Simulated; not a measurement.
# Br8PdC2, PBE: a self-consistent calculation at fixed positions

Program: an electronic-structure code (development build), plane waves with its own PAW datasets. The cell is a known structure type with other elements put in, then strained and with its atoms displaced. It was generated, and needn't be a real material.

## Input

Lengths are in Å, energies in eV and positions fractional. Keys for the starting density, mixing and convergence are left out.

```yaml
crystal:
  lattice:
    - [6.145328, 3.826117, 0.051119]
    - [6.187566, -3.892381, 0.02601]
    - [0.503571, -0.025305, -6.965597]
  atoms:
    - { symbol: Br, position: [0.327661, 0.895635, 0.876792] }
    - { symbol: Br, position: [0.093947, 0.655538, 0.177659] }
    - { symbol: Br, position: [0.667155, 0.071949, 0.132605] }
    - { symbol: Br, position: [0.84069, 0.348265, 0.795995] }
    - { symbol: Br, position: [0.389012, 0.38699, 0.694822] }
    - { symbol: Br, position: [0.586229, 0.585911, 0.27727] }
    - { symbol: Pd, position: [0.950401, 0.008222, 0.93572] }
    - { symbol: Br, position: [0.169015, 0.137772, 0.357739] }
    - { symbol: Br, position: [0.811839, 0.854629, 0.610602] }
    - { symbol: C, position: [0.170116, 0.234817, 0.662924] }
    - { symbol: C, position: [0.828894, 0.746731, 0.328023] }
kpoints:
  mp_grid: { grid: [3, 3, 3], shift: [0.0, 0.5, 0.5] }
magnetization:
  spin_polarized: false
scf:
  occupations: { method: fermi_dirac }
  lower_state_search: "off"
hamiltonian:
  pseudopotentials: { kind: paw }
  xc: pbe
basis:
  ecutwfc: 420
```

## Result

- Free energy: -29732.4533 eV per cell, -2702.9503 eV per atom (its zero depends on the PAW datasets)
- Energy extrapolated to zero smearing: -29732.3386 eV per cell
- Valence electrons: 82
- k-points at the start of the run: 14
- Spin: not polarised

Electrons near each atom are the smooth valence density's integral over a sphere (radii in Å: Br 1.40, Pd 1.40, C 1.06). The spheres may overlap, only waves up to 11 Å⁻¹ are summed, and the values aren't ionic charges.

| Atom | Electrons |
|---|---|
| Br 1 | 5.94 |
| Br 2 | 6.04 |
| Br 3 | 6.07 |
| Br 4 | 5.99 |
| Br 5 | 5.89 |
| Br 6 | 5.84 |
| Pd 7 | 17.29 |
| Br 8 | 5.89 |
| Br 9 | 5.94 |
| C 10 | 3.04 |
| C 11 | 3.24 |

Long-wave Fourier components of the smooth valence density, as its integral over the cell times exp(-iG·r), in electrons:

| h k l | d, Å | Re | Im |
|---|---|---|---|
| 0 0 1 | 6.968 | 12.7 | 5.33 |
| 0 1 0 | 6.569 | 17.6 | -0.43 |
| 1 0 0 | 6.508 | 16.5 | 6.04 |
| 1 1 0 | 6.153 | 11.1 | 4.22 |
| 0 1 1 | 4.880 | 24.5 | 6.23 |
| 1 0 1 | 4.827 | 12.0 | 8.53 |
| 1 1 1 | 4.771 | 20.2 | 9.78 |
| 1 0 -1 | 4.688 | 7.88 | -0.62 |
| 0 1 -1 | 4.686 | 5.58 | -4.67 |
| 1 1 -1 | 4.469 | 16.7 | -3.47 |
| 1 -1 0 | 3.859 | 18.6 | 3.72 |
| 1 2 0 | 3.638 | 2.65 | 1.85 |
| 2 1 0 | 3.607 | 0.67 | 7.81 |
| 0 0 2 | 3.484 | -5.09 | 7.27 |

This state isn't known to be the ground state.
